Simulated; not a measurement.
# F6KTl2Mo, r2SCAN: a self-consistent calculation at fixed positions

Program: an electronic-structure code (development build), plane waves with its own PAW datasets. The cell matches entry 1527541 of the Crystallography Open Database, at 1.036 times its volume per atom.

## Input

Lengths are in Å, energies in eV and positions fractional. Keys for the starting density, mixing and convergence are left out.

```yaml
crystal:
  lattice:
    - [0.0, 4.541571, 4.541571]
    - [4.541571, 0.0, 4.541571]
    - [4.541571, 4.541571, 0.0]
  atoms:
    - { symbol: F, position: [0.773, 0.227, 0.227] }
    - { symbol: F, position: [0.227, 0.773, 0.227] }
    - { symbol: F, position: [0.227, 0.773, 0.773] }
    - { symbol: F, position: [0.773, 0.227, 0.773] }
    - { symbol: F, position: [0.227, 0.227, 0.773] }
    - { symbol: F, position: [0.773, 0.773, 0.227] }
    - { symbol: K, position: [0.5, 0.5, 0.5] }
    - { symbol: Tl, position: [0.25, 0.25, 0.25] }
    - { symbol: Tl, position: [0.75, 0.75, 0.75] }
    - { symbol: Mo, position: [0.0, 0.0, 0.0] }
kpoints:
  mp_grid: { grid: [4, 4, 4], shift: [0.0, 0.0, 0.0] }
magnetization:
  spin_polarized: false
scf:
  occupations: { method: fermi_dirac }
  lower_state_search: "off"
hamiltonian:
  pseudopotentials: { kind: paw }
  xc: r2scan
basis:
  ecutwfc: 500
```

## Result

- Free energy: -34290.7729 eV per cell, -3429.0773 eV per atom (its zero depends on the PAW datasets)
- Energy extrapolated to zero smearing: -34290.5644 eV per cell
- Valence electrons: 91
- k-points at the start of the run: 8
- Spin: not polarised

Electrons near each atom are the smooth valence density's integral over a sphere (radii in Å: F 0.96, K 1.40, Tl 1.40, Mo 1.40). The spheres may overlap, only waves up to 11 Å⁻¹ are summed, and the values aren't ionic charges.

| Atom | Electrons |
|---|---|
| F 1 | 6.72 |
| F 2 | 6.72 |
| F 3 | 6.72 |
| F 4 | 6.72 |
| F 5 | 6.72 |
| F 6 | 6.72 |
| K 7 | 7.94 |
| Tl 8 | 11.07 |
| Tl 9 | 11.07 |
| Mo 10 | 12.70 |

Long-wave Fourier components of the smooth valence density, as its integral over the cell times exp(-iG·r), in electrons:

| h k l | d, Å | Re | Im |
|---|---|---|---|
| 1 1 1 | 5.244 | 9.54 | 0.00 |
| 0 0 1 | 5.244 | 9.54 | 0.00 |
| 0 1 0 | 5.244 | 9.54 | 0.00 |
| 1 0 0 | 5.244 | 9.54 | 0.00 |
| 0 1 1 | 4.542 | 11.4 | 0.00 |
| 1 0 1 | 4.542 | 11.4 | 0.00 |
| 1 1 0 | 4.542 | 11.4 | 0.00 |
| 0 1 -1 | 3.211 | 17.8 | 0.00 |
| 1 0 -1 | 3.211 | 17.8 | 0.00 |
| 1 1 2 | 3.211 | 17.8 | 0.00 |
| 1 2 1 | 3.211 | 17.8 | 0.00 |
| 1 -1 0 | 3.211 | 17.8 | 0.00 |
| 2 1 1 | 3.211 | 17.8 | 0.00 |
| 0 1 2 | 2.739 | 0.90 | 0.00 |

This state isn't known to be the ground state.
